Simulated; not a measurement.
# Mg2SiZr4, RPBE: a self-consistent calculation at fixed positions

Program: an electronic-structure code (development build), plane waves with its own PAW datasets. The cell is a stack of two films. It was generated, and needn't be a real material.

## Input

Lengths are in Å, energies in eV and positions fractional. Keys for the starting density, mixing and convergence are left out.

```yaml
crystal:
  lattice:
    - [3.726304, 0.042887, -0.097787]
    - [-1.64727, -3.484731, 0.042872]
    - [-0.335716, -0.002501, 13.837091]
  atoms:
    - { symbol: Mg, position: [0.02198, 0.65648, 0.138219] }
    - { symbol: Mg, position: [0.325715, 0.313687, 0.331258] }
    - { symbol: Si, position: [0.319821, 0.316513, 0.043619] }
    - { symbol: Zr, position: [0.346089, 0.897781, 0.478505] }
    - { symbol: Zr, position: [0.819566, 0.389693, 0.614821] }
    - { symbol: Zr, position: [0.336376, 0.870258, 0.750931] }
    - { symbol: Zr, position: [0.831645, 0.381222, 0.896591] }
kpoints:
  mp_grid: { grid: [5, 5, 2], shift: [0.5, 0.5, 0.5] }
magnetization:
  spin_polarized: false
scf:
  occupations: { method: fermi_dirac, width: 0.0346 }
  lower_state_search: "off"
hamiltonian:
  pseudopotentials: { kind: paw }
  xc: rpbe
basis:
  ecutwfc: 420
```

## Result

- Free energy: -21250.9682 eV per cell, -3035.8526 eV per atom (its zero depends on the PAW datasets)
- Energy extrapolated to zero smearing: -21250.9550 eV per cell
- Valence electrons: 72
- k-points at the start of the run: 25
- Spin: not polarised

Electrons near each atom are the smooth valence density's integral over a sphere (radii in Å: Mg 1.40, Si 1.40, Zr 1.40). The spheres may overlap, only waves up to 11 Å⁻¹ are summed, and the values aren't ionic charges.

| Atom | Electrons |
|---|---|
| Mg 1 | 8.96 |
| Mg 2 | 8.88 |
| Si 3 | 3.24 |
| Zr 4 | 10.06 |
| Zr 5 | 10.23 |
| Zr 6 | 10.18 |
| Zr 7 | 9.96 |

Long-wave Fourier components of the smooth valence density, as its integral over the cell times exp(-iG·r), in electrons:

| h k l | d, Å | Re | Im |
|---|---|---|---|
| 0 0 1 | 13.823 | -5.68 | 7.62 |
| 0 0 2 | 6.912 | 0.19 | -0.35 |
| 0 0 3 | 4.608 | -3.59 | -2.68 |
| 0 1 0 | 3.466 | -7.87 | -2.07 |
| 0 0 4 | 3.456 | -9.60 | -0.59 |
| 0 1 -1 | 3.362 | -6.72 | -1.53 |
| 0 1 1 | 3.361 | -7.50 | 5.04 |
| 1 0 0 | 3.348 | 2.17 | -8.23 |
| 1 0 -1 | 3.288 | 19.1 | 8.22 |
| 1 0 1 | 3.220 | 0.64 | 5.02 |
| 1 -1 0 | 3.209 | -20.4 | -14.0 |
| 1 -1 -1 | 3.157 | 0.54 | 14.9 |
| 0 1 -2 | 3.099 | -9.72 | -4.56 |
| 0 1 2 | 3.097 | 10.4 | 2.39 |

This state isn't known to be the ground state.
